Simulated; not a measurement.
# NO3H3, a composed functional: a self-consistent calculation at fixed positions

Program: an electronic-structure code (development build), plane waves with its own PAW datasets. The system is an isolated atom, molecule or cluster in a periodic box.

## Input

Lengths are in Å, energies in eV and positions fractional. Keys for the starting density, mixing and convergence are left out.

```yaml
crystal:
  lattice:
    - [12.707394, 0.0, 0.0]
    - [0.0, 12.707394, 0.0]
    - [0.0, 0.0, 12.707394]
  atoms:
    - { symbol: "N", position: [0.5, 0.5, 0.5] }
    - { symbol: O, position: [0.59163538, 0.5, 0.537645355] }
    - { symbol: H, position: [0.595164385, 0.5, 0.613962193] }
    - { symbol: O, position: [0.45418231, 0.579358567, 0.537645355] }
    - { symbol: H, position: [0.452417807, 0.582414775, 0.613962193] }
    - { symbol: O, position: [0.45418231, 0.420641433, 0.537645355] }
    - { symbol: H, position: [0.452417807, 0.417585225, 0.613962193] }
kpoints:
  mp_grid: { grid: [1, 1, 1], shift: [0.0, 0.0, 0.0] }
magnetization:
  spin_polarized: false
scf:
  occupations: { method: fermi_dirac, width: 0.0147 }
  lower_state_search: "off"
hamiltonian:
  pseudopotentials: { kind: paw }
  xc: { exchange: r2scan, correlation: pbesol }
basis:
  ecutwfc: 500
```

## Result

- Free energy: -2136.2393 eV per cell, -305.1770 eV per atom (its zero depends on the PAW datasets)
- Energy extrapolated to zero smearing: -2136.2393 eV per cell
- Valence electrons: 26
- k-points at the start of the run: 1
- Spin: not polarised

Electrons near each atom are the smooth valence density's integral over a sphere (radii in Å: N 1.02, O 0.95, H 0.66). The spheres may overlap, only waves up to 11 Å⁻¹ are summed, and the values aren't ionic charges.

| Atom | Electrons |
|---|---|
| N 1 | 6.86 |
| O 2 | 6.27 |
| H 3 | 1.05 |
| O 4 | 6.27 |
| H 5 | 1.05 |
| O 6 | 6.27 |
| H 7 | 1.05 |

Long-wave Fourier components of the smooth valence density, as its integral over the cell times exp(-iG·r), in electrons:

| h k l | d, Å | Re | Im |
|---|---|---|---|
| 0 0 1 | 12.707 | -24.4 | 5.72 |
| 0 1 0 | 12.707 | -23.7 | 0.00 |
| 1 0 0 | 12.707 | -23.7 | -0.16 |
| 0 1 1 | 8.986 | 22.3 | -5.13 |
| 0 1 -1 | 8.986 | 22.3 | 5.13 |
| 1 0 1 | 8.986 | 22.3 | -4.98 |
| 1 0 -1 | 8.986 | 22.2 | 5.29 |
| 1 1 0 | 8.986 | 21.6 | -0.31 |
| 1 -1 0 | 8.986 | 21.6 | -0.31 |
| 1 1 1 | 7.337 | -20.2 | 4.88 |
| 1 1 -1 | 7.337 | -20.3 | -4.30 |
| 1 -1 1 | 7.337 | -20.2 | 4.88 |
| 1 -1 -1 | 7.337 | -20.3 | -4.30 |
| 0 0 2 | 6.354 | 20.2 | -9.89 |

This state isn't known to be the ground state.
